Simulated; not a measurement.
# PrTl2B2, a composed functional: a self-consistent calculation at fixed positions

Program: an electronic-structure code (development build), plane waves with its own PAW datasets. The cell is a known structure type with other elements put in, at an estimated volume. It was generated, and needn't be a real material.

## Input

Lengths are in Å, energies in eV and positions fractional. Keys for the starting density, mixing and convergence are left out.

```yaml
crystal:
  lattice:
    - [0.0, 4.219002, 0.0]
    - [4.219002, 0.0, 0.0]
    - [2.109501, 2.109501, -5.319827]
  atoms:
    - { symbol: Pr, position: [0.0, 0.0, 0.0] }
    - { symbol: Tl, position: [0.75, 0.25, 0.5] }
    - { symbol: Tl, position: [0.25, 0.75, 0.5] }
    - { symbol: B, position: [0.378, 0.378, 0.244] }
    - { symbol: B, position: [0.622, 0.622, 0.756] }
kpoints:
  mp_grid: { grid: [5, 5, 4], shift: [0.0, 0.0, 0.5] }
magnetization:
  spin_polarized: false
scf:
  occupations: { method: gaussian, width: 0.0579 }
  lower_state_search: "off"
hamiltonian:
  pseudopotentials: { kind: paw }
  xc: { exchange: pbe, correlation: vwn5 }
basis:
  ecutwfc: 420
```

## Result

- Free energy: -30398.1641 eV per cell, -6079.6328 eV per atom (its zero depends on the PAW datasets)
- Energy extrapolated to zero smearing: -30398.1468 eV per cell
- Valence electrons: 45
- k-points at the start of the run: 30
- Spin: not polarised

Electrons near each atom are the smooth valence density's integral over a sphere (radii in Å: Pr 1.40, Tl 1.40, B 1.15). The spheres may overlap, only waves up to 11 Å⁻¹ are summed, and the values aren't ionic charges.

| Atom | Electrons |
|---|---|
| Pr 1 | 10.43 |
| Tl 2 | 11.60 |
| Tl 3 | 11.60 |
| B 4 | 2.47 |
| B 5 | 2.47 |

Long-wave Fourier components of the smooth valence density, as its integral over the cell times exp(-iG·r), in electrons:

| h k l | d, Å | Re | Im |
|---|---|---|---|
| 0 0 1 | 5.320 | -11.0 | 0.00 |
| 0 1 0 | 3.922 | 4.80 | 0.00 |
| 0 1 1 | 3.922 | 4.80 | 0.00 |
| 1 0 0 | 3.922 | 4.80 | 0.00 |
| 1 0 1 | 3.922 | 4.80 | 0.00 |
| 1 1 1 | 2.983 | -5.52 | 0.00 |
| 1 -1 0 | 2.983 | -5.52 | 0.00 |
| 0 1 2 | 2.715 | 6.38 | 0.00 |
| 0 1 -1 | 2.715 | 6.38 | 0.00 |
| 1 0 2 | 2.715 | 6.38 | 0.00 |
| 1 0 -1 | 2.715 | 6.38 | 0.00 |
| 0 0 2 | 2.660 | 14.4 | 0.00 |
| 1 1 0 | 2.602 | 16.3 | 0.00 |
| 1 1 2 | 2.602 | 16.3 | 0.00 |

A later search on this cell and these settings reached a state 1.0 meV per atom lower, so the state above isn't the ground state.
